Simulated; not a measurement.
# CuKNa2O2NiMn3N, r2SCAN: a self-consistent calculation at fixed positions

Program: an electronic-structure code (development build), plane waves with its own PAW datasets. The cell is a stack of two films. It was generated, and needn't be a real material.

## Input

Lengths are in Å, energies in eV and positions fractional. Keys for the starting density, mixing and convergence are left out.

```yaml
crystal:
  lattice:
    - [3.910556, 0.014566, -0.046467]
    - [-0.014566, -4.117332, 0.082456]
    - [-0.116903, -0.207449, 10.210569]
  atoms:
    - { symbol: Cu, position: [0.710946, 0.008493, 0.490059], spin: 1.0 }
    - { symbol: K, position: [0.259891, 0.470305, 0.406072] }
    - { symbol: Na, position: [0.225925, 0.039062, 0.177399] }
    - { symbol: Na, position: [0.76979, 0.487808, 0.168542] }
    - { symbol: O, position: [0.261372, 0.464111, 0.082519] }
    - { symbol: O, position: [0.785628, 0.987766, 0.321203] }
    - { symbol: Ni, position: [0.438282, 0.286774, 0.880385], spin: 2.0 }
    - { symbol: Mn, position: [0.981757, 0.827536, 0.889053], spin: 4.5 }
    - { symbol: Mn, position: [0.935513, 0.395295, 0.724888], spin: 4.5 }
    - { symbol: Mn, position: [0.424332, 0.822531, 0.735676], spin: 4.5 }
    - { symbol: "N", position: [0.9391, 0.801212, 0.717569] }
kpoints:
  mp_grid: { grid: [5, 5, 2], shift: [0.5, 0.0, 0.5] }
magnetization:
  spin_polarized: true
scf:
  occupations: { method: fermi_dirac, width: 0.0905 }
hamiltonian:
  pseudopotentials: { kind: paw }
  xc: r2scan
basis:
  ecutwfc: 500
```

## Result

- Free energy: -30228.5104 eV per cell, -2748.0464 eV per atom (its zero depends on the PAW datasets)
- Energy extrapolated to zero smearing: -30228.4816 eV per cell
- Valence electrons: 126
- k-points at the start of the run: 25
- Spin: collinear
- Total spin moment of the cell: about 3.7 μB

Electrons near each atom are the smooth valence density's integral over a sphere (radii in Å: Cu 1.40, K 1.40, Na 1.40, O 0.95, Ni 1.38, Mn 1.40, N 1.02). The spheres may overlap, only waves up to 11 Å⁻¹ are summed, and the values aren't ionic charges. The spin moments are the program's own, from other spheres that don't overlap.

| Atom | Electrons | Spin moment, μB |
|---|---|---|
| Cu 1 | 18.85 | -0.01 |
| K 2 | 7.92 | -0.01 |
| Na 3 | 8.68 | 0.00 |
| Na 4 | 8.58 | 0.00 |
| O 5 | 5.60 | 0.02 |
| O 6 | 5.66 | -0.03 |
| Ni 7 | 17.53 | 0.74 |
| Mn 8 | 14.79 | -2.95 |
| Mn 9 | 15.13 | 2.70 |
| Mn 10 | 14.89 | 3.01 |
| N 11 | 5.36 | -0.06 |

Long-wave Fourier components of the smooth valence density, as its integral over the cell times exp(-iG·r), in electrons:

| h k l | d, Å | Re | Im |
|---|---|---|---|
| 0 0 1 | 10.202 | 4.52 | 25.2 |
| 0 0 2 | 5.101 | -15.7 | 16.1 |
| 0 1 0 | 4.115 | 9.14 | -2.24 |
| 1 0 0 | 3.910 | 0.16 | 5.67 |
| 0 1 1 | 3.870 | -22.5 | -5.24 |
| 0 1 -1 | 3.764 | -8.99 | -2.32 |
| 1 0 -1 | 3.679 | -0.27 | -19.8 |
| 1 0 1 | 3.623 | 3.31 | -20.6 |
| 0 0 3 | 3.401 | -27.8 | -13.4 |
| 0 1 2 | 3.268 | 13.5 | 2.21 |
| 0 1 -2 | 3.142 | 6.73 | -14.7 |
| 1 0 -2 | 3.138 | -8.47 | 13.3 |
| 1 0 2 | 3.069 | -6.75 | 0.97 |
| 1 -1 0 | 2.844 | -1.62 | 1.04 |

This state isn't known to be the ground state.
